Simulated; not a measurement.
# Te2O2Br2, r2SCAN: a self-consistent calculation at fixed positions

Program: an electronic-structure code (development build), plane waves with its own PAW datasets. The cell is a known structure type with other elements put in, at an estimated volume. It was generated, and needn't be a real material.

## Input

Lengths are in Å, energies in eV and positions fractional. Keys for the starting density, mixing and convergence are left out.

```yaml
crystal:
  lattice:
    - [3.856725, 0.0, 0.0]
    - [0.0, 3.439524, 0.0]
    - [0.0, 0.0, 8.238285]
  atoms:
    - { symbol: Te, position: [0.0, 0.5, 0.113] }
    - { symbol: Te, position: [0.5, 0.0, 0.887] }
    - { symbol: O, position: [0.0, 0.0, 0.98] }
    - { symbol: O, position: [0.5, 0.5, 0.02] }
    - { symbol: Br, position: [0.0, 0.0, 0.336] }
    - { symbol: Br, position: [0.5, 0.5, 0.664] }
kpoints:
  mp_grid: { grid: [5, 5, 3], shift: [0.5, 0.0, 0.5] }
magnetization:
  spin_polarized: false
scf:
  occupations: { method: gaussian, width: 0.1154 }
  lower_state_search: "off"
hamiltonian:
  pseudopotentials: { kind: paw }
  xc: r2scan
basis:
  ecutwfc: 500
```

## Result

- Free energy: -20702.1484 eV per cell, -3450.3581 eV per atom (its zero depends on the PAW datasets)
- Energy extrapolated to zero smearing: -20702.1411 eV per cell
- Valence electrons: 58
- k-points at the start of the run: 18
- Spin: not polarised

Electrons near each atom are the smooth valence density's integral over a sphere (radii in Å: Te 1.40, O 0.95, Br 1.40). The spheres may overlap, only waves up to 11 Å⁻¹ are summed, and the values aren't ionic charges.

| Atom | Electrons |
|---|---|
| Te 1 | 14.66 |
| Te 2 | 14.66 |
| O 3 | 5.96 |
| O 4 | 5.96 |
| Br 5 | 6.30 |
| Br 6 | 6.30 |

Long-wave Fourier components of the smooth valence density, as its integral over the cell times exp(-iG·r), in electrons:

| h k l | d, Å | Re | Im |
|---|---|---|---|
| 0 0 1 | 8.238 | 27.0 | 0.00 |
| 0 0 2 | 4.119 | 9.14 | 0.00 |
| 1 0 1 | 3.493 | 0.00 | -18.7 |
| 1 0 -1 | 3.493 | 0.00 | 18.7 |
| 0 1 1 | 3.174 | 0.00 | 8.44 |
| 0 1 -1 | 3.174 | 0.00 | -8.44 |
| 1 0 2 | 2.815 | 0.00 | -10.9 |
| 1 0 -2 | 2.815 | 0.00 | 10.9 |
| 0 0 3 | 2.746 | 3.42 | 0.00 |
| 0 1 2 | 2.640 | 0.00 | 22.3 |
| 0 1 -2 | 2.640 | 0.00 | -22.3 |
| 1 1 0 | 2.567 | -4.16 | 0.00 |
| 1 -1 0 | 2.567 | -4.16 | 0.00 |
| 1 1 1 | 2.451 | -5.86 | 0.00 |

This state isn't known to be the ground state.
